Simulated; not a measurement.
# Cl5Sc2Cs2, PBE: a self-consistent calculation at fixed positions

Program: an electronic-structure code (development build), plane waves with its own PAW datasets. The cell is a crystal's, with a point defect. It was generated, and needn't be a real material.

## Input

Lengths are in Å, energies in eV and positions fractional. Keys for the starting density, mixing and convergence are left out.

```yaml
crystal:
  lattice:
    - [7.118833, -0.073791, 0.027429]
    - [-3.623321, 6.234235, -0.063253]
    - [0.022559, -0.047045, 5.8847]
  atoms:
    - { symbol: Cl, position: [0.136021, 0.799018, 0.241377] }
    - { symbol: Cl, position: [0.135278, 0.342034, 0.288354] }
    - { symbol: Cl, position: [0.863408, 0.184538, 0.786563] }
    - { symbol: Cl, position: [0.666796, 0.844082, 0.277973] }
    - { symbol: Cl, position: [0.874822, 0.669085, 0.742716] }
    - { symbol: Sc, position: [0.987207, 0.991387, 0.00492] }
    - { symbol: Sc, position: [0.005115, 0.010961, 0.545142] }
    - { symbol: Cs, position: [0.383265, 0.710887, 0.766825] }
    - { symbol: Cs, position: [0.714022, 0.357768, 0.205934] }
kpoints:
  mp_grid: { grid: [3, 3, 3], shift: [0.5, 0.5, 0.0] }
magnetization:
  spin_polarized: false
scf:
  occupations: { method: fermi_dirac }
  lower_state_search: "off"
hamiltonian:
  pseudopotentials: { kind: paw }
  xc: pbe
basis:
  ecutwfc: 420
```

## Result

- Free energy: -21025.0541 eV per cell, -2336.1171 eV per atom (its zero depends on the PAW datasets)
- Energy extrapolated to zero smearing: -21024.9594 eV per cell
- Valence electrons: 75
- k-points at the start of the run: 14
- Spin: not polarised

Electrons near each atom are the smooth valence density's integral over a sphere (radii in Å: Cl 1.28, Sc 1.40, Cs 1.40). The spheres may overlap, only waves up to 11 Å⁻¹ are summed, and the values aren't ionic charges.

| Atom | Electrons |
|---|---|
| Cl 1 | 6.27 |
| Cl 2 | 6.26 |
| Cl 3 | 6.35 |
| Cl 4 | 6.28 |
| Cl 5 | 6.29 |
| Sc 6 | 9.77 |
| Sc 7 | 9.75 |
| Cs 8 | 6.70 |
| Cs 9 | 6.72 |

Long-wave Fourier components of the smooth valence density, as its integral over the cell times exp(-iG·r), in electrons:

| h k l | d, Å | Re | Im |
|---|---|---|---|
| 1 -1 0 | 6.228 | 11.7 | 6.85 |
| 0 1 0 | 6.196 | 14.2 | 6.47 |
| 1 0 0 | 6.118 | 25.2 | 7.26 |
| 0 0 1 | 5.884 | 1.81 | -3.24 |
| 1 -1 1 | 4.308 | -5.11 | -0.47 |
| 0 1 -1 | 4.301 | 3.65 | -2.21 |
| 1 -1 -1 | 4.246 | 0.68 | -2.85 |
| 1 0 -1 | 4.244 | 2.15 | 0.39 |
| 1 0 1 | 4.238 | -2.12 | 4.51 |
| 0 1 1 | 4.233 | -3.16 | 1.50 |
| 1 -2 0 | 3.605 | 9.92 | 2.78 |
| 2 -1 0 | 3.559 | 16.8 | -2.38 |
| 1 1 0 | 3.541 | 16.7 | -2.41 |
| 2 -2 0 | 3.114 | -2.03 | 4.60 |

This state isn't known to be the ground state.
